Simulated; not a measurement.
# Re4Si4, a composed functional: a self-consistent calculation at fixed positions

Program: an electronic-structure code (development build), plane waves with its own PAW datasets. The cell is a slab in vacuum. It was generated, and needn't be a real material.

## Input

Lengths are in Å, energies in eV and positions fractional. Keys for the starting density, mixing and convergence are left out.

```yaml
crystal:
  lattice:
    - [6.538409, 0.0, 0.0]
    - [-3.267778, 5.668228, 0.0]
    - [0.0, 0.0, 18.76989431]
  atoms:
    - { symbol: Re, position: [0.415267, 0.902185, 0.53678591] }
    - { symbol: Re, position: [0.180254, 0.416912, 0.54074089] }
    - { symbol: Re, position: [0.659594, 0.550607, 0.54714716] }
    - { symbol: Re, position: [0.736736, 0.277712, 0.4566205] }
    - { symbol: Si, position: [0.992505, 0.630552, 0.514595] }
    - { symbol: Si, position: [0.351549, 0.168632, 0.50747031] }
    - { symbol: Si, position: [0.829206, 0.988204, 0.48548287] }
    - { symbol: Si, position: [0.40204, 0.624937, 0.45285284] }
kpoints:
  mp_grid: { grid: [3, 3, 1], shift: [0.0, 0.0, 0.0] }
magnetization:
  spin_polarized: false
scf:
  occupations: { method: cold, width: 0.0163 }
  lower_state_search: "off"
hamiltonian:
  pseudopotentials: { kind: paw }
  xc: { exchange: rpw86, correlation: vwn5 }
efield:
  axis: 3
  dipole_correction: true
basis:
  ecutwfc: 420
```

## Result

- Free energy: -46759.5702 eV per cell, -5844.9463 eV per atom (its zero depends on the PAW datasets)
- Energy extrapolated to zero smearing: -46759.5702 eV per cell
- Valence electrons: 76
- k-points at the start of the run: 5
- Spin: not polarised

Electrons near each atom are the smooth valence density's integral over a sphere (radii in Å: Re 1.40, Si 1.40). The spheres may overlap, only waves up to 11 Å⁻¹ are summed, and the values aren't ionic charges.

| Atom | Electrons |
|---|---|
| Re 1 | 14.01 |
| Re 2 | 13.89 |
| Re 3 | 13.86 |
| Re 4 | 13.76 |
| Si 5 | 4.57 |
| Si 6 | 4.36 |
| Si 7 | 3.47 |
| Si 8 | 3.84 |

Long-wave Fourier components of the smooth valence density, as the integral over the cell of the density times exp(-iG·r), in electrons:

| h k l | d, Å | Re | Im |
|---|---|---|---|
| 0 0 1 | 18.770 | -72.2 | 6.52 |
| 0 0 2 | 9.385 | 61.6 | -12.0 |
| 0 0 3 | 6.257 | -46.8 | 15.9 |
| 0 1 0 | 5.668 | -14.4 | -5.51 |
| 1 0 0 | 5.665 | -13.1 | 3.90 |
| 1 -1 0 | 5.663 | -12.5 | 2.85 |
| 0 1 1 | 5.426 | 9.55 | 2.26 |
| 0 1 -1 | 5.426 | 17.3 | 8.31 |
| 1 0 1 | 5.423 | 16.7 | -5.61 |
| 1 0 -1 | 5.423 | 8.05 | -1.54 |
| 1 -1 1 | 5.422 | 11.5 | 0.26 |
| 1 -1 -1 | 5.422 | 12.6 | -5.63 |
| 0 1 2 | 4.852 | -3.59 | 0.93 |
| 0 1 -2 | 4.852 | -18.0 | -10.1 |

This state isn't known to be the ground state.
